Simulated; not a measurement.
# Co4Br8, PBE: a self-consistent calculation at fixed positions

Program: an electronic-structure code (development build), plane waves with its own PAW datasets. The cell is a slab in vacuum. It was generated, and needn't be a real material.

## Input

Lengths are in Å, energies in eV and positions fractional. Keys for the starting density, mixing and convergence are left out.

```yaml
crystal:
  lattice:
    - [7.209817, 0.0, 0.0]
    - [0.963304, 3.592163, 0.0]
    - [0.0, 0.0, 19.952295]
  atoms:
    - { symbol: Co, position: [0.164171, 0.32243, 0.114976] }
    - { symbol: Co, position: [0.387078, 0.711244, 0.256709] }
    - { symbol: Co, position: [0.594379, 0.095737, 0.401185] }
    - { symbol: Co, position: [0.808311, 0.494787, 0.54405] }
    - { symbol: Br, position: [0.826073, 0.486407, 0.05317] }
    - { symbol: Br, position: [0.039846, 0.883153, 0.196456] }
    - { symbol: Br, position: [0.260177, 0.264484, 0.344753] }
    - { symbol: Br, position: [0.473552, 0.655293, 0.482731] }
    - { symbol: Br, position: [0.302188, 0.744726, 0.027458] }
    - { symbol: Br, position: [0.51055, 0.146874, 0.172751] }
    - { symbol: Br, position: [0.719972, 0.547085, 0.31666] }
    - { symbol: Br, position: [0.934149, 0.923967, 0.462797] }
kpoints:
  mp_grid: { grid: [3, 5, 1], shift: [0.5, 0.0, 0.0] }
magnetization:
  spin_polarized: false
scf:
  occupations: { method: fermi_dirac }
  lower_state_search: "off"
hamiltonian:
  pseudopotentials: { kind: paw }
  xc: pbe
basis:
  ecutwfc: 420
```

## Result

- Free energy: -42767.6331 eV per cell, -3563.9694 eV per atom (its zero depends on the PAW datasets)
- Energy extrapolated to zero smearing: -42767.2244 eV per cell
- Valence electrons: 124
- k-points at the start of the run: 8
- Spin: not polarised

Electrons near each atom are the smooth valence density's integral over a sphere (radii in Å: Co 1.39, Br 1.40). The spheres may overlap, only waves up to 11 Å⁻¹ are summed, and the values aren't ionic charges.

| Atom | Electrons |
|---|---|
| Co 1 | 16.06 |
| Co 2 | 16.10 |
| Co 3 | 16.19 |
| Co 4 | 15.98 |
| Br 5 | 5.87 |
| Br 6 | 5.98 |
| Br 7 | 6.00 |
| Br 8 | 6.03 |
| Br 9 | 5.91 |
| Br 10 | 5.97 |
| Br 11 | 6.01 |
| Br 12 | 6.00 |

Long-wave Fourier components of the smooth valence density, as the integral over the cell of the density times exp(-iG·r), in electrons:

| h k l | d, Å | Re | Im |
|---|---|---|---|
| 0 0 1 | 19.952 | -19.3 | -63.4 |
| 0 0 2 | 9.976 | 12.9 | -8.31 |
| 1 0 0 | 6.964 | -12.6 | -0.34 |
| 0 0 3 | 6.651 | -14.2 | -10.1 |
| 1 0 1 | 6.575 | -4.54 | -16.4 |
| 1 0 -1 | 6.575 | 30.3 | -47.8 |
| 1 0 2 | 5.710 | 0.69 | -0.77 |
| 1 0 -2 | 5.710 | 24.4 | 46.2 |
| 0 0 4 | 4.988 | 3.08 | -11.4 |
| 1 0 3 | 4.810 | -14.8 | -5.54 |
| 1 0 -3 | 4.810 | -9.51 | -0.56 |
| 1 0 4 | 4.055 | -0.82 | -7.42 |
| 1 0 -4 | 4.055 | -9.76 | 13.1 |
| 0 0 5 | 3.990 | -4.58 | 2.42 |

This state isn't known to be the ground state. Spin polarisation was switched off, and a magnetic state may lie much lower.
